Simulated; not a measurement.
# Zn6Au2, r2SCAN: a self-consistent calculation at fixed positions

Program: an electronic-structure code (development build), plane waves with its own PAW datasets. The cell is a known structure type with other elements put in, then strained and with its atoms displaced. It was generated, and needn't be a real material.

## Input

Lengths are in Å, energies in eV and positions fractional. Keys for the starting density, mixing and convergence are left out.

```yaml
crystal:
  lattice:
    - [4.642203, 0.123125, 0.129255]
    - [-2.214472, 4.012751, -0.18281]
    - [0.235668, -0.248813, 8.514962]
  atoms:
    - { symbol: Zn, position: [0.327611, 0.659464, 0.5802] }
    - { symbol: Zn, position: [0.669278, 0.338537, 0.088865] }
    - { symbol: Zn, position: [0.323263, 0.663153, 0.913891] }
    - { symbol: Zn, position: [0.663283, 0.315976, 0.412625] }
    - { symbol: Au, position: [0.002599, 0.991318, 0.253758] }
    - { symbol: Au, position: [0.00342, 0.00728, 0.745866] }
    - { symbol: Zn, position: [0.334352, 0.679103, 0.24069] }
    - { symbol: Zn, position: [0.678899, 0.338294, 0.753949] }
kpoints:
  mp_grid: { grid: [5, 5, 2], shift: [0.5, 0.0, 0.5] }
magnetization:
  spin_polarized: false
scf:
  occupations: { method: cold, width: 0.0457 }
  lower_state_search: "off"
hamiltonian:
  pseudopotentials: { kind: paw }
  xc: r2scan
basis:
  ecutwfc: 500
```

## Result

- Free energy: -46279.6843 eV per cell, -5784.9605 eV per atom (its zero depends on the PAW datasets)
- Energy extrapolated to zero smearing: -46279.6840 eV per cell
- Valence electrons: 110
- k-points at the start of the run: 25
- Spin: not polarised

Electrons near each atom are the smooth valence density's integral over a sphere (radii in Å: Zn 1.40, Au 1.40). The spheres may overlap, only waves up to 11 Å⁻¹ are summed, and the values aren't ionic charges.

| Atom | Electrons |
|---|---|
| Zn 1 | 10.91 |
| Zn 2 | 10.93 |
| Zn 3 | 10.92 |
| Zn 4 | 10.93 |
| Au 5 | 17.78 |
| Au 6 | 17.78 |
| Zn 7 | 11.15 |
| Zn 8 | 11.12 |

Long-wave Fourier components of the smooth valence density, as its integral over the cell times exp(-iG·r), in electrons:

| h k l | d, Å | Re | Im |
|---|---|---|---|
| 0 0 1 | 8.494 | -0.20 | -0.59 |
| 0 0 2 | 4.247 | -30.4 | -0.45 |
| 1 0 0 | 4.123 | 1.44 | -0.65 |
| 0 1 0 | 4.064 | 0.48 | -0.01 |
| 1 -1 0 | 3.932 | -1.97 | -0.59 |
| 0 1 -1 | 3.756 | -2.99 | 2.07 |
| 1 0 1 | 3.740 | -0.16 | 1.28 |
| 1 -1 1 | 3.680 | -2.63 | 0.16 |
| 1 0 -1 | 3.679 | -0.84 | -1.45 |
| 0 1 1 | 3.583 | -0.55 | -0.43 |
| 1 -1 -1 | 3.466 | 1.31 | -1.08 |
| 0 1 -2 | 3.029 | -24.8 | -1.10 |
| 1 -1 2 | 3.005 | -21.8 | 0.76 |
| 1 0 2 | 2.990 | -23.8 | -0.85 |

This state isn't known to be the ground state.
